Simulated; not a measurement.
# Fe4Dy2, PBE: a self-consistent calculation at fixed positions

Program: an electronic-structure code (development build), plane waves with its own PAW datasets. The cell is a known structure type with other elements put in, at an estimated volume. It was generated, and needn't be a real material.

## Input

Lengths are in Å, energies in eV and positions fractional. Keys for the starting density, mixing and convergence are left out.

```yaml
crystal:
  lattice:
    - [3.93446948, 0.0, 3.78010234]
    - [-1.96723524, 3.40735431, 0.0]
    - [3.93446948, 0.0, -3.78010234]
  atoms:
    - { symbol: Fe, position: [0.41665, 0.6667, 0.91665], spin: 4.0 }
    - { symbol: Fe, position: [0.91665, 0.6667, 0.41665], spin: -4.0 }
    - { symbol: Fe, position: [0.0833, 0.3333, 0.5833], spin: 4.0 }
    - { symbol: Fe, position: [0.5833, 0.3333, 0.0833], spin: -4.0 }
    - { symbol: Dy, position: [0.0, 0.0, 0.0], spin: 5.0 }
    - { symbol: Dy, position: [0.5, 0.0, 0.5], spin: -5.0 }
kpoints:
  mp_grid: { grid: [4, 5, 4], shift: [0.0, 0.5, 0.0] }
magnetization:
  spin_polarized: true
scf:
  occupations: { method: fermi_dirac }
hamiltonian:
  pseudopotentials: { kind: paw }
  xc: pbe
basis:
  ecutwfc: 420
```

## Result

- Free energy: -39131.8532 eV per cell, -6521.9755 eV per atom (its zero depends on the PAW datasets)
- Energy extrapolated to zero smearing: -39131.5945 eV per cell
- Valence electrons: 104
- k-points at the start of the run: 42
- Spin: collinear
- Total spin moment of the cell: about -4.1 μB

Electrons near each atom are the smooth valence density's integral over a sphere (radii in Å: Fe 1.40, Dy 1.40). The spheres may overlap, only waves up to 11 Å⁻¹ are summed, and the values aren't ionic charges. The spin moments are the program's own, from other spheres that don't overlap.

| Atom | Electrons | Spin moment, μB |
|---|---|---|
| Fe 1 | 15.98 | 1.51 |
| Fe 2 | 15.98 | 1.51 |
| Fe 3 | 15.98 | 1.51 |
| Fe 4 | 15.98 | 1.51 |
| Dy 5 | 17.90 | -4.96 |
| Dy 6 | 17.90 | -4.96 |

Long-wave Fourier components of the smooth valence density, as its integral over the cell times exp(-iG·r), in electrons:

| h k l | d, Å | Re | Im |
|---|---|---|---|
| 1 0 -1 | 3.780 | -22.3 | 0.00 |
| 0 1 0 | 3.407 | 2.89 | 0.00 |
| 1 -1 1 | 3.407 | 2.88 | -0.01 |
| 1 0 1 | 3.407 | 2.88 | -0.01 |
| 1 -1 -1 | 2.531 | 42.3 | 0.00 |
| 1 1 -1 | 2.531 | 42.3 | 0.00 |
| 0 1 -2 | 2.531 | 42.3 | -0.01 |
| 2 -1 0 | 2.531 | 42.3 | 0.01 |
| 0 0 2 | 2.531 | 42.3 | 0.01 |
| 2 0 0 | 2.531 | 42.3 | 0.01 |
| 1 -2 1 | 1.967 | 49.6 | 0.01 |
| 1 1 1 | 1.967 | 49.6 | 0.01 |
| 2 -1 2 | 1.967 | 49.6 | 0.02 |
| 2 0 -2 | 1.890 | 47.6 | 0.00 |

This state isn't known to be the ground state. An open f shell has many self-consistent states, and a run often ends in a higher one.
